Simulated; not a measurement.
# Ho2O2Br2, a composed functional: a self-consistent calculation at fixed positions

Program: an electronic-structure code (development build), plane waves with its own PAW datasets. The cell is a known structure type with other elements put in, at an estimated volume. It was generated, and needn't be a real material.

## Input

Lengths are in Å, energies in eV and positions fractional. Keys for the starting density, mixing and convergence are left out.

```yaml
crystal:
  lattice:
    - [3.901727, 0.0, 0.0]
    - [0.0, 3.901727, 0.0]
    - [0.0, 0.0, 7.400364]
  atoms:
    - { symbol: Ho, position: [0.0, 0.5, 0.16] }
    - { symbol: Ho, position: [0.5, 0.0, 0.84] }
    - { symbol: O, position: [0.0, 0.0, 0.0] }
    - { symbol: O, position: [0.5, 0.5, 0.0] }
    - { symbol: Br, position: [0.0, 0.5, 0.64] }
    - { symbol: Br, position: [0.5, 0.0, 0.36] }
kpoints:
  mp_grid: { grid: [5, 5, 3], shift: [0.5, 0.5, 0.5] }
magnetization:
  spin_polarized: false
scf:
  occupations: { method: fermi_dirac }
  lower_state_search: "off"
hamiltonian:
  pseudopotentials: { kind: paw }
  xc: { exchange: rpbe, correlation: lyp }
basis:
  ecutwfc: 420
```

## Result

- Free energy: -29366.8147 eV per cell, -4894.4691 eV per atom (its zero depends on the PAW datasets)
- Energy extrapolated to zero smearing: -29366.2195 eV per cell
- Valence electrons: 68
- k-points at the start of the run: 12
- Spin: not polarised

Electrons near each atom are the smooth valence density's integral over a sphere (radii in Å: Ho 1.40, O 0.95, Br 1.40). The spheres may overlap, only waves up to 11 Å⁻¹ are summed, and the values aren't ionic charges.

| Atom | Electrons |
|---|---|
| Ho 1 | 18.94 |
| Ho 2 | 18.94 |
| O 3 | 5.71 |
| O 4 | 5.71 |
| Br 5 | 6.17 |
| Br 6 | 6.17 |

Long-wave Fourier components of the smooth valence density, as its integral over the cell times exp(-iG·r), in electrons:

| h k l | d, Å | Re | Im |
|---|---|---|---|
| 0 0 1 | 7.400 | 24.3 | 0.00 |
| 0 0 2 | 3.700 | -4.33 | 0.00 |
| 0 1 1 | 3.451 | 0.00 | 19.2 |
| 0 1 -1 | 3.451 | 0.00 | -19.2 |
| 1 0 1 | 3.451 | 0.00 | -19.2 |
| 1 0 -1 | 3.451 | 0.00 | 19.2 |
| 1 1 0 | 2.759 | -21.7 | 0.00 |
| 1 -1 0 | 2.759 | -21.7 | 0.00 |
| 0 1 2 | 2.685 | 0.00 | 27.2 |
| 0 1 -2 | 2.685 | 0.00 | -27.2 |
| 1 0 2 | 2.685 | 0.00 | -27.2 |
| 1 0 -2 | 2.685 | 0.00 | 27.2 |
| 1 1 1 | 2.585 | -2.16 | 0.00 |
| 1 1 -1 | 2.585 | -2.16 | 0.00 |

This state isn't known to be the ground state.
